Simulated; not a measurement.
# UCs2Br6, r2SCAN: a self-consistent calculation at fixed positions

Program: an electronic-structure code (development build), plane waves with its own PAW datasets. The cell is a known structure type with other elements put in, at an estimated volume. It was generated, and needn't be a real material.

## Input

Lengths are in Å, energies in eV and positions fractional. Keys for the starting density, mixing and convergence are left out.

```yaml
crystal:
  lattice:
    - [0.0, 5.76677543, 5.76677543]
    - [5.76677543, 0.0, 5.76677543]
    - [5.76677543, 5.76677543, 0.0]
  atoms:
    - { symbol: U, position: [0.0, 0.0, 0.0], spin: 2.0 }
    - { symbol: Cs, position: [0.25, 0.25, 0.25] }
    - { symbol: Cs, position: [0.75, 0.75, 0.75] }
    - { symbol: Br, position: [0.759523247, 0.240476753, 0.240476753] }
    - { symbol: Br, position: [0.240476753, 0.759523247, 0.759523247] }
    - { symbol: Br, position: [0.240476753, 0.759523247, 0.240476753] }
    - { symbol: Br, position: [0.759523247, 0.240476753, 0.759523247] }
    - { symbol: Br, position: [0.240476753, 0.240476753, 0.759523247] }
    - { symbol: Br, position: [0.759523247, 0.759523247, 0.240476753] }
kpoints:
  mp_grid: { grid: [3, 3, 3], shift: [0.0, 0.0, 0.0] }
magnetization:
  spin_polarized: true
scf:
  occupations: { method: fermi_dirac }
hamiltonian:
  pseudopotentials: { kind: paw }
  xc: r2scan
basis:
  ecutwfc: 500
```

## Result

- Free energy: -42245.4566 eV per cell, -4693.9396 eV per atom (its zero depends on the PAW datasets)
- Energy extrapolated to zero smearing: -42245.4530 eV per cell
- Valence electrons: 74
- k-points at the start of the run: 14 (the crystal's symmetry wasn't imposed)
- Spin: collinear
- Total spin moment of the cell: about 2.0 μB

Electrons near each atom are the smooth valence density's integral over a sphere (radii in Å: U 1.40, Cs 1.40, Br 1.40). The spheres may overlap, only waves up to 11 Å⁻¹ are summed, and the values aren't ionic charges. The spin moments are the program's own, from other spheres that don't overlap.

| Atom | Electrons | Spin moment, μB |
|---|---|---|
| U 1 | 10.82 | 1.95 |
| Cs 2 | 6.66 | 0.00 |
| Cs 3 | 6.66 | 0.00 |
| Br 4 | 6.12 | -0.02 |
| Br 5 | 6.12 | -0.02 |
| Br 6 | 6.12 | -0.02 |
| Br 7 | 6.12 | -0.02 |
| Br 8 | 6.12 | -0.02 |
| Br 9 | 6.12 | -0.02 |

Long-wave Fourier components of the smooth valence density, as the integral over the cell of the density times exp(-iG·r), in electrons:

| h k l | d, Å | Re | Im |
|---|---|---|---|
| 0 1 0 | 6.659 | 13.2 | 0.00 |
| 1 0 0 | 6.659 | 13.2 | 0.00 |
| 0 0 1 | 6.659 | 13.2 | 0.00 |
| 1 1 1 | 6.659 | 13.2 | 0.00 |
| 0 1 1 | 5.767 | 9.00 | 0.00 |
| 1 0 1 | 5.767 | 9.00 | 0.00 |
| 1 1 0 | 5.767 | 9.00 | 0.00 |
| 0 1 -1 | 4.078 | 8.79 | 0.00 |
| 1 0 -1 | 4.078 | 8.77 | 0.00 |
| 1 1 2 | 4.078 | 8.77 | 0.00 |
| 1 2 1 | 4.078 | 8.79 | 0.00 |
| 1 -1 0 | 4.078 | 8.79 | 0.00 |
| 2 1 1 | 4.078 | 8.77 | 0.00 |
| 0 2 1 | 3.478 | 6.26 | 0.00 |

This state isn't known to be the ground state. An open f shell has many self-consistent states, and a run often ends in a higher one.
